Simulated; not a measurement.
# YNaSe2, BLYP: a self-consistent calculation at fixed positions

Program: an electronic-structure code (development build), plane waves with its own PAW datasets. The cell is a known structure type with other elements put in, then strained and with its atoms displaced. It was generated, and needn't be a real material.

## Input

Lengths are in Å, energies in eV and positions fractional. Keys for the starting density, mixing and convergence are left out.

```yaml
crystal:
  lattice:
    - [4.127378, 0.012292, -0.014607]
    - [-2.053044, 3.527336, -0.066296]
    - [-2.084566, 1.029575, 6.988608]
  atoms:
    - { symbol: "Y", position: [0.518471, 0.524515, 0.515969] }
    - { symbol: Na, position: [0.026517, 0.020725, 0.995852] }
    - { symbol: Se, position: [0.230848, 0.76295, 0.75631] }
    - { symbol: Se, position: [0.768031, 0.26517, 0.260476] }
kpoints:
  mp_grid: { grid: [5, 5, 3], shift: [0.0, 0.5, 0.0] }
magnetization:
  spin_polarized: false
scf:
  occupations: { method: fermi_dirac }
  lower_state_search: "off"
hamiltonian:
  pseudopotentials: { kind: paw }
  xc: blyp
basis:
  ecutwfc: 420
```

## Result

- Free energy: -16317.9707 eV per cell, -4079.4927 eV per atom (its zero depends on the PAW datasets)
- Energy extrapolated to zero smearing: -16317.9707 eV per cell
- Valence electrons: 52
- k-points at the start of the run: 38
- Spin: not polarised

Electrons near each atom are the smooth valence density's integral over a sphere (radii in Å: Y 1.40, Na 1.40, Se 1.40). The spheres may overlap, only waves up to 11 Å⁻¹ are summed, and the values aren't ionic charges.

| Atom | Electrons |
|---|---|
| Y 1 | 8.75 |
| Na 2 | 8.29 |
| Se 3 | 15.17 |
| Se 4 | 15.10 |

Long-wave Fourier components of the smooth valence density, as the integral over the cell of the density times exp(-iG·r), in electrons:

| h k l | d, Å | Re | Im |
|---|---|---|---|
| 0 0 1 | 7.001 | -1.23 | 1.12 |
| 1 0 0 | 3.506 | 3.73 | -0.46 |
| 0 1 0 | 3.506 | 0.80 | 0.05 |
| 0 0 2 | 3.501 | -10.9 | 1.69 |
| 1 -1 -1 | 3.496 | -1.30 | -1.60 |
| 1 0 -1 | 3.410 | -10.8 | -2.78 |
| 1 -1 0 | 3.382 | -10.5 | -2.19 |
| 0 1 1 | 3.306 | -10.6 | 1.10 |
| 0 1 -1 | 2.988 | 33.6 | -2.09 |
| 1 -1 -2 | 2.924 | 32.6 | 4.84 |
| 1 0 1 | 2.918 | 32.7 | -3.05 |
| 1 0 -2 | 2.758 | -0.25 | -1.98 |
| 1 -1 1 | 2.733 | 4.31 | 0.32 |
| 0 1 2 | 2.650 | 2.78 | 0.93 |

This state isn't known to be the ground state.
